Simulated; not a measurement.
# Te4Cu2Ga2, PBE: a self-consistent calculation at fixed positions

Program: an electronic-structure code (development build), plane waves with its own PAW datasets. The cell is a crystal's, with a point defect. It was generated, and needn't be a real material.

## Input

Lengths are in Å, energies in eV and positions fractional. Keys for the starting density, mixing and convergence are left out.

```yaml
crystal:
  lattice:
    - [-0.018953, 5.786916, -0.037807]
    - [5.771555, -0.018953, -0.004419]
    - [2.880691, 2.921542, -5.820696]
  atoms:
    - { symbol: Te, position: [0.994668, 0.994337, 0.0125] }
    - { symbol: Cu, position: [0.747645, 0.267451, 0.489973] }
    - { symbol: Te, position: [0.348198, 0.367649, 0.765555] }
    - { symbol: Te, position: [0.629708, 0.124062, 0.232598] }
    - { symbol: Te, position: [0.89982, 0.894256, 0.747796] }
    - { symbol: Cu, position: [0.101643, 0.636868, 0.264817] }
    - { symbol: Ga, position: [0.489963, 0.510879, 0.006735] }
    - { symbol: Ga, position: [0.240746, 0.744023, 0.510279] }
kpoints:
  mp_grid: { grid: [4, 4, 3], shift: [0.5, 0.5, 0.0] }
magnetization:
  spin_polarized: false
scf:
  occupations: { method: fermi_dirac }
  lower_state_search: "off"
hamiltonian:
  pseudopotentials: { kind: paw }
  xc: pbe
basis:
  ecutwfc: 420
```

## Result

- Free energy: -48728.9109 eV per cell, -6091.1139 eV per atom (its zero depends on the PAW datasets)
- Energy extrapolated to zero smearing: -48728.8703 eV per cell
- Valence electrons: 128
- k-points at the start of the run: 24
- Spin: not polarised

Electrons near each atom are the smooth valence density's integral over a sphere (radii in Å: Te 1.40, Cu 1.40, Ga 1.40). The spheres may overlap, only waves up to 11 Å⁻¹ are summed, and the values aren't ionic charges.

| Atom | Electrons |
|---|---|
| Te 1 | 14.71 |
| Cu 2 | 18.47 |
| Te 3 | 14.45 |
| Te 4 | 14.46 |
| Te 5 | 14.41 |
| Cu 6 | 18.58 |
| Ga 7 | 12.12 |
| Ga 8 | 12.31 |

Long-wave Fourier components of the smooth valence density, as the integral over the cell of the density times exp(-iG·r), in electrons:

| h k l | d, Å | Re | Im |
|---|---|---|---|
| 0 0 1 | 5.799 | -3.16 | -5.95 |
| 1 0 1 | 5.205 | 1.96 | -7.84 |
| 0 1 1 | 5.170 | 8.82 | 6.98 |
| 0 1 0 | 5.164 | -1.25 | -2.25 |
| 1 0 0 | 5.151 | 10.0 | 1.89 |
| 1 -1 0 | 4.100 | -9.04 | -3.04 |
| 1 1 1 | 4.073 | 0.39 | 1.88 |
| 1 -1 1 | 3.361 | 41.7 | 48.5 |
| 1 1 2 | 3.349 | 42.4 | -47.0 |
| 1 -1 -1 | 3.335 | 49.2 | -40.6 |
| 1 1 0 | 3.317 | 44.1 | 45.2 |
| 1 0 2 | 3.234 | -4.92 | 10.7 |
| 0 1 2 | 3.214 | 1.03 | -13.5 |
| 0 1 -1 | 3.210 | -0.74 | 0.24 |

This state isn't known to be the ground state.
